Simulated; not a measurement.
# Ge2Ru2Yb, PBE: a self-consistent calculation at fixed positions

Program: an electronic-structure code (development build), plane waves with its own PAW datasets. The cell is strained, with displaced atoms. It was generated, and needn't be a real material.

## Input

Lengths are in Å, energies in eV and positions fractional. Keys for the starting density, mixing and convergence are left out.

```yaml
crystal:
  lattice:
    - [0.053155, 4.122141, 0.007698]
    - [4.210711, 0.053155, -0.139753]
    - [2.294247, 2.078708, -4.958447]
  atoms:
    - { symbol: Ge, position: [0.396778, 0.40333, 0.251987] }
    - { symbol: Ge, position: [0.653001, 0.625313, 0.714396] }
    - { symbol: Ru, position: [0.695651, 0.279991, 0.531038] }
    - { symbol: Ru, position: [0.174646, 0.78687, 0.524859] }
    - { symbol: Yb, position: [0.03082, 0.990313, 0.012839] }
kpoints:
  mp_grid: { grid: [5, 5, 4], shift: [0.0, 0.5, 0.0] }
magnetization:
  spin_polarized: true
scf:
  occupations: { method: fermi_dirac }
hamiltonian:
  pseudopotentials: { kind: paw }
  xc: pbe
basis:
  ecutwfc: 420
```

## Result

- Free energy: -34142.2354 eV per cell, -6828.4471 eV per atom (its zero depends on the PAW datasets)
- Energy extrapolated to zero smearing: -34142.1442 eV per cell
- Valence electrons: 84
- k-points at the start of the run: 51
- Spin: collinear, with every site's spin moment under 0.01 μB

Electrons near each atom are the smooth valence density's integral over a sphere (radii in Å: Ge 1.40, Ru 1.40, Yb 1.40). The spheres may overlap, only waves up to 11 Å⁻¹ are summed, and the values aren't ionic charges.

| Atom | Electrons |
|---|---|
| Ge 1 | 13.47 |
| Ge 2 | 14.46 |
| Ru 3 | 15.67 |
| Ru 4 | 15.74 |
| Yb 5 | 22.07 |

Long-wave Fourier components of the smooth valence density, as its integral over the cell times exp(-iG·r), in electrons:

| h k l | d, Å | Re | Im |
|---|---|---|---|
| 0 0 1 | 4.884 | -8.47 | 2.68 |
| 0 1 1 | 3.957 | 6.70 | -0.52 |
| 1 0 0 | 3.804 | 4.71 | -0.65 |
| 1 0 1 | 3.790 | 2.10 | -4.80 |
| 0 1 0 | 3.771 | 2.32 | 2.55 |
| 1 1 1 | 2.981 | 15.5 | -6.60 |
| 1 -1 0 | 2.905 | 19.2 | -16.3 |
| 0 1 2 | 2.661 | 30.9 | 0.59 |
| 1 1 2 | 2.595 | 25.4 | -6.67 |
| 1 0 -1 | 2.561 | 27.5 | -5.75 |
| 1 -1 -1 | 2.553 | 22.1 | 9.84 |
| 1 0 2 | 2.549 | 30.2 | -4.22 |
| 1 1 0 | 2.497 | 31.1 | 0.93 |
| 0 1 -1 | 2.495 | 26.0 | -0.36 |

This state isn't known to be the ground state.
